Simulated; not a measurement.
# NaH, r2SCAN: a self-consistent calculation at fixed positions

Program: an electronic-structure code (development build), plane waves with its own PAW datasets. The cell matches entry 9008680 of the Crystallography Open Database, at 0.999 times its volume per atom.

## Input

Lengths are in Å, energies in eV and positions fractional. Keys for the starting density, mixing and convergence are left out.

```yaml
crystal:
  lattice:
    - [0.0, 2.439445, 2.439445]
    - [2.439445, 0.0, 2.439445]
    - [2.439445, 2.439445, 0.0]
  atoms:
    - { symbol: Na, position: [0.0, 0.0, 0.0] }
    - { symbol: H, position: [0.5, 0.5, 0.5] }
kpoints:
  mp_grid: { grid: [6, 6, 6], shift: [0.0, 0.0, 0.0] }
magnetization:
  spin_polarized: false
scf:
  occupations: { method: cold, width: 0.0181 }
  lower_state_search: "off"
hamiltonian:
  pseudopotentials: { kind: paw }
  xc: r2scan
basis:
  ecutwfc: 500
```

## Result

- Free energy: -1505.1308 eV per cell, -752.5654 eV per atom (its zero depends on the PAW datasets)
- Energy extrapolated to zero smearing: -1505.1308 eV per cell
- Valence electrons: 10
- k-points at the start of the run: 16
- Spin: not polarised

Electrons near each atom are the smooth valence density's integral over a sphere (radii in Å: Na 1.40, H 0.66). The spheres may overlap, only waves up to 11 Å⁻¹ are summed, and the values aren't ionic charges.

| Atom | Electrons |
|---|---|
| Na 1 | 8.25 |
| H 2 | 0.63 |

Long-wave Fourier components of the smooth valence density, as its integral over the cell times exp(-iG·r), in electrons:

| h k l | d, Å | Re | Im |
|---|---|---|---|
| 0 0 1 | 2.817 | 5.71 | 0.00 |
| 0 1 0 | 2.817 | 5.71 | 0.00 |
| 1 0 0 | 2.817 | 5.71 | 0.00 |
| 1 1 1 | 2.817 | 5.71 | 0.00 |
| 0 1 1 | 2.439 | 6.73 | 0.00 |
| 1 0 1 | 2.439 | 6.73 | 0.00 |
| 1 1 0 | 2.439 | 6.73 | 0.00 |
| 0 1 -1 | 1.725 | 5.04 | 0.00 |
| 1 0 -1 | 1.725 | 5.04 | 0.00 |
| 1 1 2 | 1.725 | 5.04 | 0.00 |
| 1 2 1 | 1.725 | 5.04 | 0.00 |
| 1 -1 0 | 1.725 | 5.04 | 0.00 |
| 2 1 1 | 1.725 | 5.04 | 0.00 |
| 0 1 2 | 1.471 | 3.68 | 0.00 |

This state isn't known to be the ground state.
